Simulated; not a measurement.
# S4Yb2Li2, r2SCAN: a self-consistent calculation at fixed positions

Program: an electronic-structure code (development build), plane waves with its own PAW datasets. The cell is a known structure type with other elements put in, at an estimated volume. It was generated, and needn't be a real material.

## Input

Lengths are in Å, energies in eV and positions fractional. Keys for the starting density, mixing and convergence are left out.

```yaml
crystal:
  lattice:
    - [0.0, 6.50169587, 0.0]
    - [-1.87688018, 1.08361631, 6.34679921]
    - [1.87688018, 1.08361631, 6.34679921]
  atoms:
    - { symbol: S, position: [0.371, 0.887, 0.887] }
    - { symbol: S, position: [0.871, 0.387, 0.387] }
    - { symbol: S, position: [0.129, 0.613, 0.613] }
    - { symbol: S, position: [0.629, 0.113, 0.113] }
    - { symbol: Yb, position: [0.0, 0.0, 0.0], spin: 1.0 }
    - { symbol: Yb, position: [0.5, 0.5, 0.5], spin: -1.0 }
    - { symbol: Li, position: [0.25, 0.25, 0.25] }
    - { symbol: Li, position: [0.75, 0.75, 0.75] }
kpoints:
  mp_grid: { grid: [3, 5, 5], shift: [0.5, 0.0, 0.0] }
magnetization:
  spin_polarized: true
scf:
  occupations: { method: fermi_dirac, width: 0.0847 }
hamiltonian:
  pseudopotentials: { kind: paw }
  xc: r2scan
basis:
  ecutwfc: 500
```

## Result

- Free energy: -31659.8802 eV per cell, -3957.4850 eV per atom (its zero depends on the PAW datasets)
- Energy extrapolated to zero smearing: -31659.8386 eV per cell
- Valence electrons: 78
- k-points at the start of the run: 24
- Spin: collinear
- Total spin moment of the cell: about 0.0 μB

Electrons near each atom are the smooth valence density's integral over a sphere (radii in Å: S 1.32, Yb 1.40, Li 1.40). The spheres may overlap, only waves up to 11 Å⁻¹ are summed, and the values aren't ionic charges. The spin moments are the program's own, from other spheres that don't overlap.

| Atom | Electrons | Spin moment, μB |
|---|---|---|
| S 1 | 5.50 | -0.02 |
| S 2 | 5.50 | 0.02 |
| S 3 | 5.50 | 0.02 |
| S 4 | 5.50 | -0.02 |
| Yb 5 | 22.14 | 0.76 |
| Yb 6 | 22.14 | -0.76 |
| Li 7 | 2.44 | 0.00 |
| Li 8 | 2.44 | 0.00 |

Long-wave Fourier components of the smooth valence density, as its integral over the cell times exp(-iG·r), in electrons:

| h k l | d, Å | Re | Im |
|---|---|---|---|
| 0 1 1 | 6.347 | 41.1 | 0.00 |
| 1 0 1 | 3.204 | 29.5 | 0.00 |
| 1 1 0 | 3.204 | 29.5 | 0.00 |
| 2 0 0 | 3.204 | 29.5 | 0.00 |
| 0 2 2 | 3.173 | 26.2 | 0.00 |
| 1 0 -1 | 3.076 | 25.6 | 0.00 |
| 1 -1 0 | 3.076 | 25.6 | 0.00 |
| 2 1 1 | 3.076 | 25.6 | 0.00 |
| 1 1 2 | 2.684 | 42.3 | 0.00 |
| 1 2 1 | 2.684 | 42.3 | 0.00 |
| 2 -1 -1 | 2.684 | 42.3 | 0.00 |
| 1 -2 -1 | 2.473 | 23.5 | 0.00 |
| 1 -1 -2 | 2.473 | 23.5 | 0.00 |
| 2 2 2 | 2.473 | 23.5 | 0.00 |

This state isn't known to be the ground state.
